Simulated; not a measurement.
# S8Pd2P2Na2, PBE: a self-consistent calculation at fixed positions

Program: an electronic-structure code (development build), plane waves with its own PAW datasets. The cell is strained, with displaced atoms. It was generated, and needn't be a real material.

## Input

Lengths are in Å, energies in eV and positions fractional. Keys for the starting density, mixing and convergence are left out.

```yaml
crystal:
  lattice:
    - [0.219959, 7.134271, -0.095061]
    - [7.497583, 0.219959, 0.097574]
    - [3.777113, 3.756669, -6.321828]
  atoms:
    - { symbol: S, position: [0.327524, 0.509987, 0.669141] }
    - { symbol: S, position: [0.490121, 0.990036, 0.712241] }
    - { symbol: S, position: [0.9825, 0.773614, 0.716448] }
    - { symbol: S, position: [0.805475, 0.295, 0.707274] }
    - { symbol: S, position: [0.19725, 0.716034, 0.284334] }
    - { symbol: S, position: [0.991844, 0.21438, 0.27953] }
    - { symbol: S, position: [0.500058, 0.987126, 0.321771] }
    - { symbol: S, position: [0.725555, 0.518285, 0.299457] }
    - { symbol: Pd, position: [0.951688, 0.485902, 0.010436] }
    - { symbol: Pd, position: [0.534884, 0.002511, 0.976799] }
    - { symbol: P, position: [0.253329, 0.757124, 0.524815] }
    - { symbol: P, position: [0.735828, 0.252935, 0.519921] }
    - { symbol: Na, position: [0.225549, 0.250942, 0.527864] }
    - { symbol: Na, position: [0.766529, 0.750376, 0.484701] }
kpoints:
  mp_grid: { grid: [3, 3, 3], shift: [0.5, 0.0, 0.5] }
magnetization:
  spin_polarized: false
scf:
  occupations: { method: fermi_dirac }
  lower_state_search: "off"
hamiltonian:
  pseudopotentials: { kind: paw }
  xc: pbe
basis:
  ecutwfc: 420
```

## Result

- Free energy: -25651.6158 eV per cell, -1832.2583 eV per atom (its zero depends on the PAW datasets)
- Energy extrapolated to zero smearing: -25651.6085 eV per cell
- Valence electrons: 112
- k-points at the start of the run: 14
- Spin: not polarised

Electrons near each atom are the smooth valence density's integral over a sphere (radii in Å: S 1.32, Pd 1.40, P 1.39, Na 1.40). The spheres may overlap, only waves up to 11 Å⁻¹ are summed, and the values aren't ionic charges.

| Atom | Electrons |
|---|---|
| S 1 | 5.60 |
| S 2 | 5.40 |
| S 3 | 5.74 |
| S 4 | 5.58 |
| S 5 | 5.21 |
| S 6 | 5.43 |
| S 7 | 5.52 |
| S 8 | 5.56 |
| Pd 9 | 17.39 |
| Pd 10 | 17.22 |
| P 11 | 6.09 |
| P 12 | 5.67 |
| Na 13 | 8.20 |
| Na 14 | 8.24 |

Long-wave Fourier components of the smooth valence density, as the integral over the cell of the density times exp(-iG·r), in electrons:

| h k l | d, Å | Re | Im |
|---|---|---|---|
| 0 1 0 | 6.519 | -0.48 | 0.18 |
| 0 1 1 | 6.365 | 2.86 | 1.20 |
| 0 0 1 | 6.320 | -3.30 | 2.72 |
| 1 0 1 | 6.279 | 1.52 | 3.53 |
| 1 0 0 | 6.135 | 1.54 | 9.17 |
| 1 1 1 | 5.324 | -32.9 | -2.82 |
| 1 -1 0 | 5.011 | -33.8 | -0.14 |
| 1 1 2 | 4.074 | -33.2 | -5.80 |
| 1 1 0 | 4.070 | -33.6 | -3.68 |
| 1 -1 1 | 3.999 | -33.6 | -1.71 |
| 1 -1 -1 | 3.857 | -32.4 | -0.18 |
| 0 2 1 | 3.743 | 37.4 | 1.49 |
| 0 1 -1 | 3.715 | -1.42 | -4.76 |
| 1 0 2 | 3.670 | -6.15 | -0.16 |

This state isn't known to be the ground state.
